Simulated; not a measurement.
# Ni2Fe4O8, PBE +U: a self-consistent calculation at fixed positions

Program: an electronic-structure code (development build), plane waves with its own PAW datasets. The cell is a known structure type with other elements put in, at an estimated volume. It was generated, and needn't be a real material.

## Input

Lengths are in Å, energies in eV and positions fractional. Keys for the starting density, mixing and convergence are left out.

```yaml
crystal:
  lattice:
    - [0.0, 4.07380283, 4.07380283]
    - [4.07380283, 0.0, 4.07380283]
    - [4.07380283, 4.07380283, 0.0]
  atoms:
    - { symbol: Ni, position: [0.125, 0.125, 0.125], spin: 2.0 }
    - { symbol: Ni, position: [0.875, 0.875, 0.875], spin: 2.0 }
    - { symbol: Fe, position: [0.5, 0.5, 0.5], spin: 4.0 }
    - { symbol: Fe, position: [0.0, 0.5, 0.5], spin: 4.0 }
    - { symbol: Fe, position: [0.5, 0.5, 0.0], spin: 4.0 }
    - { symbol: Fe, position: [0.5, 0.0, 0.5], spin: 4.0 }
    - { symbol: O, position: [0.2616, 0.2616, 0.2616] }
    - { symbol: O, position: [0.2848, 0.7384, 0.7384] }
    - { symbol: O, position: [0.2616, 0.2616, 0.7152] }
    - { symbol: O, position: [0.7384, 0.2848, 0.7384] }
    - { symbol: O, position: [0.7152, 0.2616, 0.2616] }
    - { symbol: O, position: [0.7384, 0.7384, 0.7384] }
    - { symbol: O, position: [0.2616, 0.7152, 0.2616] }
    - { symbol: O, position: [0.7384, 0.7384, 0.2848] }
kpoints:
  mp_grid: { grid: [4, 4, 4], shift: [0.0, 0.0, 0.0] }
magnetization:
  spin_polarized: true
scf:
  occupations: { method: fermi_dirac, width: 0.0995 }
hamiltonian:
  pseudopotentials: { kind: paw }
  xc: pbe
  hubbard:
    projectors: atomic
    sites:
      - { species: Fe, l: d, u_eff: 2.06 }
      - { species: Ni, l: d, u_eff: 3.04 }
basis:
  ecutwfc: 420
```

## Result

- Free energy: -34128.0521 eV per cell, -2437.7180 eV per atom (its zero depends on the PAW datasets)
- Energy extrapolated to zero smearing: -34128.0439 eV per cell
- Valence electrons: 148
- k-points at the start of the run: 36 (the crystal's symmetry wasn't imposed)
- Spin: collinear
- Total spin moment of the cell: about 2.0 μB

Electrons near each atom are the smooth valence density's integral over a sphere (radii in Å: Ni 1.38, Fe 1.40, O 0.95). The spheres may overlap, only waves up to 11 Å⁻¹ are summed, and the values aren't ionic charges. The spin moments are the program's own, from other spheres that don't overlap.

| Atom | Electrons | Spin moment, μB |
|---|---|---|
| Ni 1 | 17.97 | 1.40 |
| Ni 2 | 17.97 | 1.40 |
| Fe 3 | 16.70 | 0.96 |
| Fe 4 | 16.70 | 0.96 |
| Fe 5 | 16.70 | 0.96 |
| Fe 6 | 16.47 | -3.64 |
| O 7 | 5.76 | -0.04 |
| O 8 | 5.76 | -0.04 |
| O 9 | 5.76 | -0.04 |
| O 10 | 5.74 | 0.00 |
| O 11 | 5.76 | -0.04 |
| O 12 | 5.76 | -0.04 |
| O 13 | 5.74 | 0.00 |
| O 14 | 5.76 | -0.04 |

Long-wave Fourier components of the smooth valence density, as its integral over the cell times exp(-iG·r), in electrons:

| h k l | d, Å | Re | Im |
|---|---|---|---|
| 0 0 1 | 4.704 | -9.51 | 0.00 |
| 0 1 0 | 4.704 | -9.92 | 0.00 |
| 1 0 0 | 4.704 | -9.51 | 0.00 |
| 1 1 1 | 4.704 | 9.51 | 0.00 |
| 0 1 1 | 4.074 | 0.06 | 0.00 |
| 1 0 1 | 4.074 | -0.06 | 0.00 |
| 1 1 0 | 4.074 | 0.06 | 0.00 |
| 0 1 -1 | 2.881 | 27.2 | 0.00 |
| 1 0 -1 | 2.881 | 27.1 | 0.00 |
| 1 1 2 | 2.881 | -27.1 | 0.00 |
| 1 -1 0 | 2.881 | 27.2 | 0.00 |
| 1 2 1 | 2.881 | -27.2 | 0.00 |
| 2 1 1 | 2.881 | -27.1 | 0.00 |
| 0 1 2 | 2.457 | -36.1 | 0.00 |

This state isn't known to be the ground state.
